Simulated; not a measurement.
# Mo, r2SCAN: a self-consistent calculation at fixed positions

Program: an electronic-structure code (development build), plane waves with its own PAW datasets. The cell matches entry 9011606 of the Crystallography Open Database, at 1.020 times its volume per atom.

## Input

Lengths are in Å, energies in eV and positions fractional. Keys for the starting density, mixing and convergence are left out.

```yaml
crystal:
  lattice:
    - [-1.57834235, 1.57834235, 1.57834235]
    - [1.57834235, -1.57834235, 1.57834235]
    - [1.57834235, 1.57834235, -1.57834235]
  atoms:
    - { symbol: Mo, position: [0.0, 0.0, 0.0] }
kpoints:
  mp_grid: { grid: [8, 8, 8], shift: [0.0, 0.0, 0.0] }
magnetization:
  spin_polarized: false
scf:
  occupations: { method: gaussian, width: 0.0332 }
  lower_state_search: "off"
hamiltonian:
  pseudopotentials: { kind: paw }
  xc: r2scan
basis:
  ecutwfc: 500
```

## Result

- Free energy: -4967.5763 eV per cell, -4967.5763 eV per atom (its zero depends on the PAW datasets)
- Energy extrapolated to zero smearing: -4967.5757 eV per cell
- Valence electrons: 14
- k-points at the start of the run: 29
- Spin: not polarised

Electrons near each atom are the smooth valence density's integral over a sphere (radii in Å: Mo 1.40). The spheres may overlap, only waves up to 11 Å⁻¹ are summed, and the values aren't ionic charges.

| Atom | Electrons |
|---|---|
| Mo 1 | 12.82 |

Long-wave Fourier components of the smooth valence density, as its integral over the cell times exp(-iG·r), in electrons:

| h k l | d, Å | Re | Im |
|---|---|---|---|
| 0 0 1 | 2.232 | 5.19 | 0.00 |
| 0 1 0 | 2.232 | 5.19 | 0.00 |
| 0 1 -1 | 2.232 | 5.19 | 0.00 |
| 1 0 0 | 2.232 | 5.19 | 0.00 |
| 1 0 -1 | 2.232 | 5.19 | 0.00 |
| 1 -1 0 | 2.232 | 5.19 | 0.00 |
| 1 1 -1 | 1.578 | 2.50 | 0.00 |
| 1 -1 1 | 1.578 | 2.50 | 0.00 |
| 1 -1 -1 | 1.578 | 2.50 | 0.00 |
| 2 -1 -1 | 1.289 | 1.30 | 0.00 |
| 0 1 1 | 1.289 | 1.30 | 0.00 |
| 0 1 -2 | 1.289 | 1.30 | 0.00 |
| 0 2 -1 | 1.289 | 1.30 | 0.00 |
| 1 0 1 | 1.289 | 1.30 | 0.00 |

This state isn't known to be the ground state.
